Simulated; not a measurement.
# Bi2Ag2K4, r2SCAN: a self-consistent calculation at fixed positions

Program: an electronic-structure code (development build), plane waves with its own PAW datasets. The cell is a slab in vacuum. It was generated, and needn't be a real material.

## Input

Lengths are in Å, energies in eV and positions fractional. Keys for the starting density, mixing and convergence are left out.

```yaml
crystal:
  lattice:
    - [6.79546, 0.0, 0.0]
    - [-0.011859, 6.380935, 0.0]
    - [0.0, 0.0, 16.727824]
  atoms:
    - { symbol: Bi, position: [0.783214, 0.761708, 0.034963] }
    - { symbol: Bi, position: [0.375153, 0.25896, 0.256193] }
    - { symbol: Ag, position: [0.579627, 0.985221, 0.135285] }
    - { symbol: Ag, position: [0.578792, 0.49002, 0.147064] }
    - { symbol: K, position: [0.111917, 0.760609, 0.216791] }
    - { symbol: K, position: [0.058084, 0.242191, 0.075469] }
    - { symbol: K, position: [0.873964, 0.270262, 0.33245] }
    - { symbol: K, position: [0.534425, 0.76591, 0.356416] }
kpoints:
  mp_grid: { grid: [3, 3, 1], shift: [0.0, 0.5, 0.0] }
magnetization:
  spin_polarized: false
scf:
  occupations: { method: fermi_dirac }
  lower_state_search: "off"
hamiltonian:
  pseudopotentials: { kind: paw }
  xc: r2scan
basis:
  ecutwfc: 500
```

## Result

- Free energy: -46200.5777 eV per cell, -5775.0722 eV per atom (its zero depends on the PAW datasets)
- Energy extrapolated to zero smearing: -46200.5152 eV per cell
- Valence electrons: 104
- k-points at the start of the run: 5
- Spin: not polarised

Electrons near each atom are the smooth valence density's integral over a sphere (radii in Å: Bi 1.40, Ag 1.40, K 1.40). The spheres may overlap, only waves up to 11 Å⁻¹ are summed, and the values aren't ionic charges.

| Atom | Electrons |
|---|---|
| Bi 1 | 12.88 |
| Bi 2 | 12.93 |
| Ag 3 | 18.03 |
| Ag 4 | 18.00 |
| K 5 | 7.82 |
| K 6 | 7.81 |
| K 7 | 7.81 |
| K 8 | 7.80 |

Long-wave Fourier components of the smooth valence density, as its integral over the cell times exp(-iG·r), in electrons:

| h k l | d, Å | Re | Im |
|---|---|---|---|
| 0 0 1 | 16.728 | 37.5 | -73.9 |
| 0 0 2 | 8.364 | -17.4 | -35.0 |
| 1 0 0 | 6.795 | -26.5 | 19.5 |
| 0 1 0 | 6.381 | 0.83 | 0.41 |
| 1 0 1 | 6.296 | -0.57 | 40.6 |
| 1 0 -1 | 6.296 | -12.9 | -8.19 |
| 0 1 1 | 5.962 | -4.13 | 8.39 |
| 0 1 -1 | 5.962 | 8.77 | 6.53 |
| 0 0 3 | 5.576 | -7.66 | -14.7 |
| 1 0 2 | 5.274 | 26.2 | 32.2 |
| 1 0 -2 | 5.274 | 3.09 | -0.57 |
| 0 1 2 | 5.073 | 6.89 | 12.7 |
| 0 1 -2 | 5.073 | 0.88 | 15.6 |
| 1 -1 0 | 4.656 | 14.1 | 2.71 |

This state isn't known to be the ground state.
